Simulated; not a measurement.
# Cu2Ge2Er, a composed functional: a self-consistent calculation at fixed positions

Program: an electronic-structure code (development build), plane waves with its own PAW datasets. The cell is a known structure type with other elements put in, at an estimated volume. It was generated, and needn't be a real material.

## Input

Lengths are in Å, energies in eV and positions fractional. Keys for the starting density, mixing and convergence are left out.

```yaml
crystal:
  lattice:
    - [0.0, 3.94147181, 0.0]
    - [3.94147181, 0.0, 0.0]
    - [1.9707359, 1.9707359, -5.22104581]
  atoms:
    - { symbol: Cu, position: [0.75, 0.25, 0.5] }
    - { symbol: Cu, position: [0.25, 0.75, 0.5] }
    - { symbol: Ge, position: [0.375, 0.375, 0.25] }
    - { symbol: Ge, position: [0.625, 0.625, 0.75] }
    - { symbol: Er, position: [0.0, 0.0, 0.0] }
kpoints:
  mp_grid: { grid: [5, 5, 4], shift: [0.0, 0.0, 0.5] }
magnetization:
  spin_polarized: false
scf:
  occupations: { method: fermi_dirac, width: 0.0211 }
  lower_state_search: "off"
hamiltonian:
  pseudopotentials: { kind: paw }
  xc: { exchange: b88, correlation: pbe }
basis:
  ecutwfc: 420
```

## Result

- Free energy: -33998.2151 eV per cell, -6799.6430 eV per atom (its zero depends on the PAW datasets)
- Energy extrapolated to zero smearing: -33998.1884 eV per cell
- Valence electrons: 88
- k-points at the start of the run: 30
- Spin: not polarised

Electrons near each atom are the smooth valence density's integral over a sphere (radii in Å: Cu 1.40, Ge 1.40, Er 1.40). The spheres may overlap, only waves up to 11 Å⁻¹ are summed, and the values aren't ionic charges.

| Atom | Electrons |
|---|---|
| Cu 1 | 18.86 |
| Cu 2 | 18.86 |
| Ge 3 | 13.30 |
| Ge 4 | 13.30 |
| Er 5 | 20.01 |

Long-wave Fourier components of the smooth valence density, as its integral over the cell times exp(-iG·r), in electrons:

| h k l | d, Å | Re | Im |
|---|---|---|---|
| 0 0 1 | 5.221 | -15.7 | 0.00 |
| 0 1 0 | 3.688 | 1.12 | 0.00 |
| 0 1 1 | 3.688 | 1.12 | 0.00 |
| 1 0 0 | 3.688 | 1.12 | 0.00 |
| 1 0 1 | 3.688 | 1.12 | 0.00 |
| 1 1 1 | 2.787 | 4.21 | 0.00 |
| 1 -1 0 | 2.787 | 4.21 | 0.00 |
| 0 0 2 | 2.611 | 22.4 | 0.00 |
| 0 1 2 | 2.609 | 25.8 | 0.00 |
| 0 1 -1 | 2.609 | 25.8 | 0.00 |
| 1 0 2 | 2.609 | 25.8 | 0.00 |
| 1 0 -1 | 2.609 | 25.8 | 0.00 |
| 1 1 0 | 2.459 | 38.8 | 0.00 |
| 1 1 2 | 2.459 | 38.8 | 0.00 |

This state isn't known to be the ground state.
